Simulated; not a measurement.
# Cu2Ti4S8, r2SCAN: a self-consistent calculation at fixed positions

Program: an electronic-structure code (development build), plane waves with its own PAW datasets. The cell is strained, with displaced atoms. It was generated, and needn't be a real material.

## Input

Lengths are in Å, energies in eV and positions fractional. Keys for the starting density, mixing and convergence are left out.

```yaml
crystal:
  lattice:
    - [0.029788, 4.921635, 4.948159]
    - [4.935515, 0.025815, 4.952132]
    - [4.980825, 4.970918, -0.019496]
  atoms:
    - { symbol: Cu, position: [0.128831, 0.131351, 0.116903] }
    - { symbol: Cu, position: [0.884627, 0.866926, 0.872021] }
    - { symbol: Ti, position: [0.507321, 0.501929, 0.490068] }
    - { symbol: Ti, position: [0.998668, 0.497457, 0.483179] }
    - { symbol: Ti, position: [0.486827, 0.497818, 0.004155] }
    - { symbol: Ti, position: [0.513827, 0.000428, 0.49093] }
    - { symbol: S, position: [0.273655, 0.24951, 0.248478] }
    - { symbol: S, position: [0.282402, 0.747903, 0.738164] }
    - { symbol: S, position: [0.237294, 0.244889, 0.747767] }
    - { symbol: S, position: [0.737739, 0.267685, 0.746075] }
    - { symbol: S, position: [0.71415, 0.255046, 0.270492] }
    - { symbol: S, position: [0.757499, 0.741877, 0.73298] }
    - { symbol: S, position: [0.262273, 0.73149, 0.250865] }
    - { symbol: S, position: [0.751642, 0.757959, 0.260042] }
kpoints:
  mp_grid: { grid: [3, 3, 3], shift: [0.5, 0.0, 0.0] }
magnetization:
  spin_polarized: false
scf:
  occupations: { method: fermi_dirac }
  lower_state_search: "off"
hamiltonian:
  pseudopotentials: { kind: paw }
  xc: r2scan
basis:
  ecutwfc: 500
```

## Result

- Free energy: -30544.8575 eV per cell, -2181.7755 eV per atom (its zero depends on the PAW datasets)
- Energy extrapolated to zero smearing: -30544.7375 eV per cell
- Valence electrons: 134
- k-points at the start of the run: 14
- Spin: not polarised

Electrons near each atom are the smooth valence density's integral over a sphere (radii in Å: Cu 1.40, Ti 1.40, S 1.32). The spheres may overlap, only waves up to 11 Å⁻¹ are summed, and the values aren't ionic charges.

| Atom | Electrons |
|---|---|
| Cu 1 | 18.90 |
| Cu 2 | 18.87 |
| Ti 3 | 11.06 |
| Ti 4 | 11.08 |
| Ti 5 | 11.19 |
| Ti 6 | 11.26 |
| S 7 | 5.64 |
| S 8 | 5.60 |
| S 9 | 5.54 |
| S 10 | 5.55 |
| S 11 | 5.64 |
| S 12 | 5.53 |
| S 13 | 5.56 |
| S 14 | 5.62 |

Long-wave Fourier components of the smooth valence density, as the integral over the cell of the density times exp(-iG·r), in electrons:

| h k l | d, Å | Re | Im |
|---|---|---|---|
| 0 0 1 | 5.755 | 2.96 | -1.58 |
| 1 1 1 | 5.724 | -1.38 | 1.62 |
| 0 1 0 | 5.684 | 2.22 | -0.08 |
| 1 0 0 | 5.678 | 2.16 | -0.44 |
| 1 1 0 | 4.960 | -1.05 | 1.49 |
| 0 1 1 | 4.943 | -1.00 | 0.59 |
| 1 0 1 | 4.933 | 1.24 | -1.58 |
| 1 1 2 | 3.518 | -30.9 | -1.87 |
| 1 0 -1 | 3.506 | 31.0 | -6.31 |
| 0 1 -1 | 3.506 | 30.8 | -2.24 |
| 1 2 1 | 3.496 | -30.7 | -1.84 |
| 2 1 1 | 3.489 | -31.1 | 0.75 |
| 1 -1 0 | 3.465 | 30.9 | -1.09 |
| 1 1 -1 | 2.999 | 31.7 | -1.34 |

This state isn't known to be the ground state.
